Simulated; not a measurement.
# F6FeNb, r2SCAN: a self-consistent calculation at fixed positions

Program: an electronic-structure code (development build), plane waves with its own PAW datasets. The cell matches entry 1000243 of the Crystallography Open Database, at 1.002 times its volume per atom.

## Input

Lengths are in Å, energies in eV and positions fractional. Keys for the starting density, mixing and convergence are left out.

```yaml
crystal:
  lattice:
    - [2.71168484, 1.56559388, 4.69349966]
    - [-2.71168484, 1.56559388, 4.69349966]
    - [0.0, -3.13118776, 4.69349966]
  atoms:
    - { symbol: F, position: [0.3454, 0.1687, 0.7457] }
    - { symbol: F, position: [0.7457, 0.3454, 0.1687] }
    - { symbol: F, position: [0.1687, 0.7457, 0.3454] }
    - { symbol: F, position: [0.6546, 0.8313, 0.2543] }
    - { symbol: F, position: [0.2543, 0.6546, 0.8313] }
    - { symbol: F, position: [0.8313, 0.2543, 0.6546] }
    - { symbol: Fe, position: [0.0, 0.0, 0.0] }
    - { symbol: Nb, position: [0.5, 0.5, 0.5] }
kpoints:
  mp_grid: { grid: [4, 4, 4], shift: [0.5, 0.5, 0.5] }
magnetization:
  spin_polarized: true
scf:
  occupations: { method: fermi_dirac, width: 0.0113 }
hamiltonian:
  pseudopotentials: { kind: paw }
  xc: r2scan
basis:
  ecutwfc: 500
```

## Result

- Free energy: -13913.9163 eV per cell, -1739.2395 eV per atom (its zero depends on the PAW datasets)
- Energy extrapolated to zero smearing: -13913.9163 eV per cell
- Valence electrons: 71
- k-points at the start of the run: 32 (the crystal's symmetry wasn't imposed)
- Spin: collinear
- Total spin moment of the cell: about 3.0 μB

Electrons near each atom are the smooth valence density's integral over a sphere (radii in Å: F 0.96, Fe 1.40, Nb 1.40). The spheres may overlap, only waves up to 11 Å⁻¹ are summed, and the values aren't ionic charges. The spin moments are the program's own, from other spheres that don't overlap.

| Atom | Electrons | Spin moment, μB |
|---|---|---|
| F 1 | 6.78 | 0.02 |
| F 2 | 6.79 | 0.01 |
| F 3 | 6.78 | 0.02 |
| F 4 | 6.78 | 0.02 |
| F 5 | 6.79 | 0.01 |
| F 6 | 6.78 | 0.02 |
| Fe 7 | 15.27 | 3.46 |
| Nb 8 | 11.92 | -0.46 |

Long-wave Fourier components of the smooth valence density, as its integral over the cell times exp(-iG·r), in electrons:

| h k l | d, Å | Re | Im |
|---|---|---|---|
| 1 1 1 | 4.694 | 1.75 | 0.00 |
| 0 0 1 | 4.455 | 2.93 | 0.00 |
| 0 1 0 | 4.455 | 2.93 | 0.00 |
| 1 0 0 | 4.455 | 2.87 | 0.00 |
| 1 1 0 | 3.907 | 29.5 | 0.00 |
| 0 1 1 | 3.907 | 29.5 | 0.00 |
| 1 0 1 | 3.907 | 29.4 | 0.00 |
| 1 1 2 | 2.817 | 9.80 | 0.00 |
| 1 2 1 | 2.817 | 9.79 | 0.00 |
| 2 1 1 | 2.817 | 9.87 | 0.00 |
| 0 1 -1 | 2.712 | 3.52 | 0.00 |
| 1 0 -1 | 2.712 | 3.64 | 0.00 |
| 1 -1 0 | 2.712 | 3.60 | 0.00 |
| 2 2 1 | 2.415 | 4.79 | 0.00 |

This state isn't known to be the ground state.
